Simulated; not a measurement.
# Sr2Cd2Si2Se8, r2SCAN: a self-consistent calculation at fixed positions

Program: an electronic-structure code (development build), plane waves with its own PAW datasets. The cell is a known structure type with other elements put in, at an estimated volume. It was generated, and needn't be a real material.

## Input

Lengths are in Å, energies in eV and positions fractional. Keys for the starting density, mixing and convergence are left out.

```yaml
crystal:
  lattice:
    - [-10.699594, 0.0, 0.0]
    - [0.0, -5.283718, 3.314271]
    - [0.0, 5.283718, 3.314271]
  atoms:
    - { symbol: Sr, position: [0.0, 0.0, 0.0] }
    - { symbol: Sr, position: [0.5, 0.0, 0.0] }
    - { symbol: Cd, position: [0.25, 0.61211, 0.27383] }
    - { symbol: Cd, position: [0.75, 0.27383, 0.61211] }
    - { symbol: Si, position: [0.25, 0.2701, 0.7057] }
    - { symbol: Si, position: [0.75, 0.7057, 0.2701] }
    - { symbol: Se, position: [0.5834, 0.9133, 0.4641] }
    - { symbol: Se, position: [0.4166, 0.4641, 0.9133] }
    - { symbol: Se, position: [0.9166, 0.9133, 0.4641] }
    - { symbol: Se, position: [0.0834, 0.4641, 0.9133] }
    - { symbol: Se, position: [0.25, 0.9147, 0.7091] }
    - { symbol: Se, position: [0.75, 0.7091, 0.9147] }
    - { symbol: Se, position: [0.25, 0.1958, 0.3282] }
    - { symbol: Se, position: [0.75, 0.3282, 0.1958] }
kpoints:
  mp_grid: { grid: [2, 3, 3], shift: [0.5, 0.5, 0.5] }
magnetization:
  spin_polarized: false
scf:
  occupations: { method: fermi_dirac, width: 0.0206 }
  lower_state_search: "off"
hamiltonian:
  pseudopotentials: { kind: paw }
  xc: r2scan
basis:
  ecutwfc: 500
```

## Result

- Free energy: -68765.6230 eV per cell, -4911.8302 eV per atom (its zero depends on the PAW datasets)
- Energy extrapolated to zero smearing: -68765.6230 eV per cell
- Valence electrons: 196
- k-points at the start of the run: 4
- Spin: not polarised

Electrons near each atom are the smooth valence density's integral over a sphere (radii in Å: Sr 1.40, Cd 1.40, Si 1.40, Se 1.40). The spheres may overlap, only waves up to 11 Å⁻¹ are summed, and the values aren't ionic charges.

| Atom | Electrons |
|---|---|
| Sr 1 | 7.98 |
| Sr 2 | 7.98 |
| Cd 3 | 18.70 |
| Cd 4 | 18.70 |
| Si 5 | 3.97 |
| Si 6 | 3.97 |
| Se 7 | 15.20 |
| Se 8 | 15.20 |
| Se 9 | 15.20 |
| Se 10 | 15.20 |
| Se 11 | 15.26 |
| Se 12 | 15.26 |
| Se 13 | 15.22 |
| Se 14 | 15.22 |

Long-wave Fourier components of the smooth valence density, as its integral over the cell times exp(-iG·r), in electrons:

| h k l | d, Å | Re | Im |
|---|---|---|---|
| 0 0 1 | 5.615 | 1.28 | -2.58 |
| 0 1 0 | 5.615 | 1.28 | -2.58 |
| 2 0 0 | 5.350 | -53.1 | 0.00 |
| 0 1 -1 | 5.284 | -34.8 | 0.00 |
| 1 0 1 | 4.972 | -5.73 | -8.83 |
| 1 0 -1 | 4.972 | 5.73 | -8.83 |
| 1 1 0 | 4.972 | 5.73 | 8.83 |
| 1 -1 0 | 4.972 | -5.73 | 8.83 |
| 1 1 -1 | 4.737 | -24.0 | 0.00 |
| 1 -1 1 | 4.737 | 24.0 | 0.00 |
| 2 0 1 | 3.873 | 19.2 | 13.4 |
| 2 0 -1 | 3.873 | 19.2 | -13.4 |
| 2 1 0 | 3.873 | 19.2 | 13.4 |
| 2 -1 0 | 3.873 | 19.2 | -13.4 |

This state isn't known to be the ground state.
